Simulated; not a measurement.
# Pr4O4Br4, PBE: a self-consistent calculation at fixed positions

Program: an electronic-structure code (development build), plane waves with its own PAW datasets. The cell is strained, with displaced atoms. It was generated, and needn't be a real material.

## Input

Lengths are in Å, energies in eV and positions fractional. Keys for the starting density, mixing and convergence are left out.

```yaml
crystal:
  lattice:
    - [8.3013, 0.044864, -0.039938]
    - [0.022432, 4.153581, -0.050438]
    - [-0.036661, -0.092601, 7.670572]
  atoms:
    - { symbol: Pr, position: [0.128964, 0.24324, 0.159937] }
    - { symbol: Pr, position: [0.624417, 0.245834, 0.160236] }
    - { symbol: Pr, position: [0.369436, 0.754078, 0.840001] }
    - { symbol: Pr, position: [0.874928, 0.761229, 0.839796] }
    - { symbol: O, position: [0.376883, 0.259081, 0.995773] }
    - { symbol: O, position: [0.872764, 0.254391, 0.996304] }
    - { symbol: O, position: [0.128298, 0.752738, 0.00074] }
    - { symbol: O, position: [0.632198, 0.751853, 0.9991] }
    - { symbol: Br, position: [0.114064, 0.262643, 0.643451] }
    - { symbol: Br, position: [0.617486, 0.238436, 0.646212] }
    - { symbol: Br, position: [0.37041, 0.736845, 0.3549] }
    - { symbol: Br, position: [0.879156, 0.753111, 0.362348] }
kpoints:
  mp_grid: { grid: [2, 4, 3], shift: [0.5, 0.5, 0.0] }
magnetization:
  spin_polarized: false
scf:
  occupations: { method: fermi_dirac }
  lower_state_search: "off"
hamiltonian:
  pseudopotentials: { kind: paw }
  xc: pbe
basis:
  ecutwfc: 420
```

## Result

- Free energy: -41162.1182 eV per cell, -3430.1765 eV per atom (its zero depends on the PAW datasets)
- Energy extrapolated to zero smearing: -41161.1158 eV per cell
- Valence electrons: 104
- k-points at the start of the run: 12
- Spin: not polarised

Electrons near each atom are the smooth valence density's integral over a sphere (radii in Å: Pr 1.40, O 0.95, Br 1.40). The spheres may overlap, only waves up to 11 Å⁻¹ are summed, and the values aren't ionic charges.

| Atom | Electrons |
|---|---|
| Pr 1 | 10.36 |
| Pr 2 | 10.36 |
| Pr 3 | 10.37 |
| Pr 4 | 10.38 |
| O 5 | 5.66 |
| O 6 | 5.64 |
| O 7 | 5.66 |
| O 8 | 5.64 |
| Br 9 | 6.10 |
| Br 10 | 6.10 |
| Br 11 | 6.10 |
| Br 12 | 6.09 |

Long-wave Fourier components of the smooth valence density, as its integral over the cell times exp(-iG·r), in electrons:

| h k l | d, Å | Re | Im |
|---|---|---|---|
| 1 0 0 | 8.301 | 0.39 | -0.41 |
| 0 0 1 | 7.669 | 31.7 | 0.48 |
| 1 0 -1 | 5.659 | 0.03 | -0.35 |
| 1 0 1 | 5.606 | -0.75 | 0.22 |
| 0 1 0 | 4.152 | 0.71 | 0.00 |
| 2 0 0 | 4.150 | -0.62 | 0.06 |
| 0 0 2 | 3.834 | 4.30 | 0.59 |
| 1 1 0 | 3.730 | 0.53 | 1.54 |
| 1 -1 0 | 3.698 | 0.01 | 0.31 |
| 0 1 -1 | 3.689 | 12.0 | -0.48 |
| 2 0 -1 | 3.664 | 10.3 | -0.73 |
| 2 0 1 | 3.636 | -13.6 | 0.44 |
| 0 1 1 | 3.615 | -10.8 | 0.21 |
| 1 0 -2 | 3.493 | 0.17 | 0.17 |

This state isn't known to be the ground state.
